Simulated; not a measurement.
# PbF2, r2SCAN: a self-consistent calculation at fixed positions

Program: an electronic-structure code (development build), plane waves with its own PAW datasets. The system is an isolated atom, molecule or cluster in a periodic box.

## Input

Lengths are in Å, energies in eV and positions fractional. Keys for the starting density, mixing and convergence are left out.

```yaml
crystal:
  lattice:
    - [14.165895, 0.0, 0.0]
    - [0.0, 13.563854, 0.0]
    - [0.0, 0.0, 12.866939]
  atoms:
    - { symbol: Pb, position: [0.473410916, 0.486426299, 0.448395973] }
    - { symbol: F, position: [0.592720117, 0.425357265, 0.51501247] }
    - { symbol: F, position: [0.407279883, 0.574642735, 0.551604027] }
kpoints:
  mp_grid: { grid: [1, 1, 1], shift: [0.0, 0.0, 0.0] }
magnetization:
  spin_polarized: false
scf:
  occupations: { method: fermi_dirac }
  lower_state_search: "off"
hamiltonian:
  pseudopotentials: { kind: paw }
  xc: r2scan
basis:
  ecutwfc: 500
```

## Result

- Free energy: -13539.8232 eV per cell, -4513.2744 eV per atom (its zero depends on the PAW datasets)
- Energy extrapolated to zero smearing: -13539.8232 eV per cell
- Valence electrons: 28
- k-points at the start of the run: 1
- Spin: not polarised

Electrons near each atom are the smooth valence density's integral over a sphere (radii in Å: Pb 1.40, F 0.96). The spheres may overlap, only waves up to 11 Å⁻¹ are summed, and the values aren't ionic charges.

| Atom | Electrons |
|---|---|
| Pb 1 | 12.02 |
| F 2 | 6.69 |
| F 3 | 6.71 |

Long-wave Fourier components of the smooth valence density, as its integral over the cell times exp(-iG·r), in electrons:

| h k l | d, Å | Re | Im |
|---|---|---|---|
| 1 0 0 | 14.166 | -24.8 | -2.13 |
| 0 1 0 | 13.564 | -25.7 | -1.11 |
| 0 0 1 | 12.867 | -26.2 | -1.09 |
| 1 1 0 | 9.797 | 26.3 | 3.13 |
| 1 -1 0 | 9.797 | 19.4 | 1.00 |
| 1 0 1 | 9.524 | 23.4 | 3.21 |
| 1 0 -1 | 9.524 | 22.9 | 0.30 |
| 0 1 1 | 9.335 | 22.9 | 2.48 |
| 0 1 -1 | 9.335 | 25.1 | -0.16 |
| 1 1 1 | 7.795 | -23.8 | -3.65 |
| 1 1 -1 | 7.795 | -25.5 | -1.96 |
| 1 -1 1 | 7.795 | -19.1 | -3.03 |
| 1 -1 -1 | 7.795 | -17.0 | 1.79 |
| 2 0 0 | 7.083 | 16.6 | 3.87 |

This state isn't known to be the ground state.
